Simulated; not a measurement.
# Eu4Si6Rb2, PBE: a self-consistent calculation at fixed positions

Program: an electronic-structure code (development build), plane waves with its own PAW datasets. The cell is a known structure type with other elements put in, at an estimated volume. It was generated, and needn't be a real material.

## Input

Lengths are in Å, energies in eV and positions fractional. Keys for the starting density, mixing and convergence are left out.

```yaml
crystal:
  lattice:
    - [-4.531727, 7.843185, 0.0]
    - [4.531727, 0.0, 4.712124]
    - [4.531727, 7.843185, 0.0]
  atoms:
    - { symbol: Eu, position: [0.24885, 0.4977, 0.75115] }
    - { symbol: Eu, position: [0.75115, 0.5023, 0.24885] }
    - { symbol: Eu, position: [0.25, 0.5, 0.25] }
    - { symbol: Eu, position: [0.75, 0.5, 0.75] }
    - { symbol: Si, position: [0.83667, 0.0, 0.32473] }
    - { symbol: Si, position: [0.16333, 0.0, 0.67527] }
    - { symbol: Si, position: [0.67527, 0.0, 0.16333] }
    - { symbol: Si, position: [0.32473, 0.0, 0.83667] }
    - { symbol: Si, position: [0.1618, 0.0, 0.1618] }
    - { symbol: Si, position: [0.8382, 0.0, 0.8382] }
    - { symbol: Rb, position: [0.66668, 0.0, 0.66668] }
    - { symbol: Rb, position: [0.33332, 0.0, 0.33332] }
kpoints:
  mp_grid: { grid: [3, 4, 3], shift: [0.0, 0.0, 0.0] }
magnetization:
  spin_polarized: false
scf:
  occupations: { method: fermi_dirac }
  lower_state_search: "off"
hamiltonian:
  pseudopotentials: { kind: paw }
  xc: pbe
basis:
  ecutwfc: 420
```

## Result

- Free energy: -45384.9049 eV per cell, -3782.0754 eV per atom (its zero depends on the PAW datasets)
- Energy extrapolated to zero smearing: -45383.0857 eV per cell
- Valence electrons: 110
- k-points at the start of the run: 14
- Spin: not polarised

Electrons near each atom are the smooth valence density's integral over a sphere (radii in Å: Eu 1.40, Si 1.40, Rb 1.40). The spheres may overlap, only waves up to 11 Å⁻¹ are summed, and the values aren't ionic charges.

| Atom | Electrons |
|---|---|
| Eu 1 | 14.64 |
| Eu 2 | 14.64 |
| Eu 3 | 14.68 |
| Eu 4 | 14.68 |
| Si 5 | 3.17 |
| Si 6 | 3.17 |
| Si 7 | 3.17 |
| Si 8 | 3.17 |
| Si 9 | 3.15 |
| Si 10 | 3.15 |
| Rb 11 | 7.74 |
| Rb 12 | 7.74 |

Long-wave Fourier components of the smooth valence density, as its integral over the cell times exp(-iG·r), in electrons:

| h k l | d, Å | Re | Im |
|---|---|---|---|
| 1 0 1 | 7.843 | -3.65 | 0.00 |
| 0 0 1 | 6.031 | -3.37 | 0.00 |
| 0 1 1 | 6.031 | -3.37 | 0.00 |
| 1 0 0 | 6.031 | -3.37 | 0.00 |
| 1 -1 0 | 6.031 | -3.37 | 0.00 |
| 0 1 0 | 4.712 | -24.5 | 0.00 |
| 1 -1 -1 | 4.532 | 7.35 | 0.00 |
| 1 0 2 | 4.082 | 7.36 | 0.00 |
| 1 1 2 | 4.082 | 7.36 | 0.00 |
| 2 -1 1 | 4.082 | 7.36 | 0.00 |
| 2 0 1 | 4.082 | 7.36 | 0.00 |
| 1 1 1 | 4.039 | -3.22 | 0.00 |
| 1 -1 1 | 4.039 | -3.22 | 0.00 |
| 0 1 2 | 3.924 | 35.5 | 0.00 |

This state isn't known to be the ground state.
